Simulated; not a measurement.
# Cd4As6I2, r2SCAN: a self-consistent calculation at fixed positions

Program: an electronic-structure code (development build), plane waves with its own PAW datasets. The cell is a known structure type with other elements put in, at an estimated volume. It was generated, and needn't be a real material.

## Input

Lengths are in Å, energies in eV and positions fractional. Keys for the starting density, mixing and convergence are left out.

```yaml
crystal:
  lattice:
    - [4.216748, 4.787734, 0.0]
    - [4.216748, -4.787734, 0.0]
    - [1.592878, 0.0, -7.971588]
  atoms:
    - { symbol: Cd, position: [0.153, 0.847, 0.0] }
    - { symbol: Cd, position: [0.847, 0.153, 0.5] }
    - { symbol: Cd, position: [0.644, 0.36, 0.914] }
    - { symbol: Cd, position: [0.36, 0.644, 0.414] }
    - { symbol: As, position: [0.168, 0.074, 0.683] }
    - { symbol: As, position: [0.074, 0.168, 0.183] }
    - { symbol: As, position: [0.032, 0.452, 0.961] }
    - { symbol: As, position: [0.452, 0.032, 0.461] }
    - { symbol: As, position: [0.417, 0.323, 0.243] }
    - { symbol: As, position: [0.323, 0.417, 0.743] }
    - { symbol: I, position: [0.623, 0.883, 0.96] }
    - { symbol: I, position: [0.883, 0.623, 0.46] }
kpoints:
  mp_grid: { grid: [3, 3, 3], shift: [0.5, 0.5, 0.5] }
magnetization:
  spin_polarized: false
scf:
  occupations: { method: fermi_dirac, width: 0.0708 }
  lower_state_search: "off"
hamiltonian:
  pseudopotentials: { kind: paw }
  xc: r2scan
basis:
  ecutwfc: 500
```

## Result

- Free energy: -77319.7661 eV per cell, -6443.3138 eV per atom (its zero depends on the PAW datasets)
- Energy extrapolated to zero smearing: -77319.7661 eV per cell
- Valence electrons: 204
- k-points at the start of the run: 10
- Spin: not polarised

Electrons near each atom are the smooth valence density's integral over a sphere (radii in Å: Cd 1.40, As 1.40, I 1.40). The spheres may overlap, only waves up to 11 Å⁻¹ are summed, and the values aren't ionic charges.

| Atom | Electrons |
|---|---|
| Cd 1 | 18.69 |
| Cd 2 | 18.69 |
| Cd 3 | 18.72 |
| Cd 4 | 18.72 |
| As 5 | 14.10 |
| As 6 | 14.10 |
| As 7 | 14.16 |
| As 8 | 14.16 |
| As 9 | 14.12 |
| As 10 | 14.12 |
| I 11 | 15.11 |
| I 12 | 15.11 |

Long-wave Fourier components of the smooth valence density, as the integral over the cell of the density times exp(-iG·r), in electrons:

| h k l | d, Å | Re | Im |
|---|---|---|---|
| 0 1 0 | 6.259 | -0.23 | -22.6 |
| 1 0 0 | 6.259 | -0.23 | -22.6 |
| 0 1 1 | 5.321 | -2.43 | -0.66 |
| 1 0 1 | 5.321 | 2.43 | 0.66 |
| 1 -1 0 | 4.788 | -0.62 | 0.00 |
| 0 1 -1 | 4.602 | -10.3 | 3.01 |
| 1 0 -1 | 4.602 | 10.3 | -3.01 |
| 1 1 0 | 4.135 | 14.3 | -2.23 |
| 1 -1 1 | 4.104 | 5.80 | -16.2 |
| 1 -1 -1 | 4.104 | -5.80 | -16.2 |
| 0 0 2 | 3.986 | 49.5 | 31.0 |
| 0 1 2 | 3.614 | -4.56 | 7.93 |
| 1 0 2 | 3.614 | -4.56 | 7.93 |
| 1 1 2 | 3.200 | -7.75 | -4.36 |

This state isn't known to be the ground state.
